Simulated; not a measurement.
# BaSnAg2S4, PBE: a self-consistent calculation at fixed positions

Program: an electronic-structure code (development build), plane waves with its own PAW datasets. The cell is a known structure type with other elements put in, then strained and with its atoms displaced. It was generated, and needn't be a real material.

## Input

Lengths are in Å, energies in eV and positions fractional. Keys for the starting density, mixing and convergence are left out.

```yaml
crystal:
  lattice:
    - [-3.259952, 3.572, 3.881831]
    - [3.380151, -3.546431, 3.961413]
    - [3.217857, 3.506491, -3.858833]
  atoms:
    - { symbol: Ba, position: [0.983215, 0.988105, 0.984033] }
    - { symbol: Sn, position: [0.516247, 0.541002, 0.039358] }
    - { symbol: Ag, position: [0.691664, 0.200415, 0.503576] }
    - { symbol: Ag, position: [0.316207, 0.815202, 0.527684] }
    - { symbol: S, position: [0.539142, 0.562799, 0.415818] }
    - { symbol: S, position: [0.138411, 0.112027, 0.567811] }
    - { symbol: S, position: [0.510703, 0.894477, 0.03393] }
    - { symbol: S, position: [0.88845, 0.490633, 0.033143] }
kpoints:
  mp_grid: { grid: [4, 4, 4], shift: [0.0, 0.0, 0.0] }
magnetization:
  spin_polarized: false
scf:
  occupations: { method: fermi_dirac }
  lower_state_search: "off"
hamiltonian:
  pseudopotentials: { kind: paw }
  xc: pbe
basis:
  ecutwfc: 420
```

## Result

- Free energy: -30767.8892 eV per cell, -3845.9861 eV per atom (its zero depends on the PAW datasets)
- Energy extrapolated to zero smearing: -30767.8877 eV per cell
- Valence electrons: 86
- k-points at the start of the run: 36
- Spin: not polarised

Electrons near each atom are the smooth valence density's integral over a sphere (radii in Å: Ba 1.40, Sn 1.40, Ag 1.40, S 1.32). The spheres may overlap, only waves up to 11 Å⁻¹ are summed, and the values aren't ionic charges.

| Atom | Electrons |
|---|---|
| Ba 1 | 7.38 |
| Sn 2 | 12.59 |
| Ag 3 | 18.10 |
| Ag 4 | 18.22 |
| S 5 | 5.59 |
| S 6 | 5.36 |
| S 7 | 5.60 |
| S 8 | 5.38 |

Long-wave Fourier components of the smooth valence density, as the integral over the cell of the density times exp(-iG·r), in electrons:

| h k l | d, Å | Re | Im |
|---|---|---|---|
| 1 0 0 | 5.272 | -19.7 | 3.07 |
| 0 1 -1 | 5.236 | -17.0 | -0.58 |
| 0 1 0 | 5.126 | 5.60 | 4.07 |
| 1 0 -1 | 4.972 | 2.98 | 0.90 |
| 1 -1 0 | 4.855 | -13.1 | 1.32 |
| 0 0 1 | 4.796 | -14.2 | -1.15 |
| 1 1 -1 | 3.920 | -15.9 | -0.19 |
| 1 -1 1 | 3.539 | 30.8 | -1.26 |
| 1 -1 -1 | 3.298 | 28.2 | 5.98 |
| 0 2 -1 | 3.077 | 32.5 | 6.68 |
| 1 1 0 | 3.076 | 27.9 | -11.6 |
| 2 0 -1 | 3.023 | 31.3 | 9.48 |
| 1 1 -2 | 2.996 | 31.2 | -5.51 |
| 1 -2 1 | 2.919 | 2.87 | 4.23 |

This state isn't known to be the ground state.
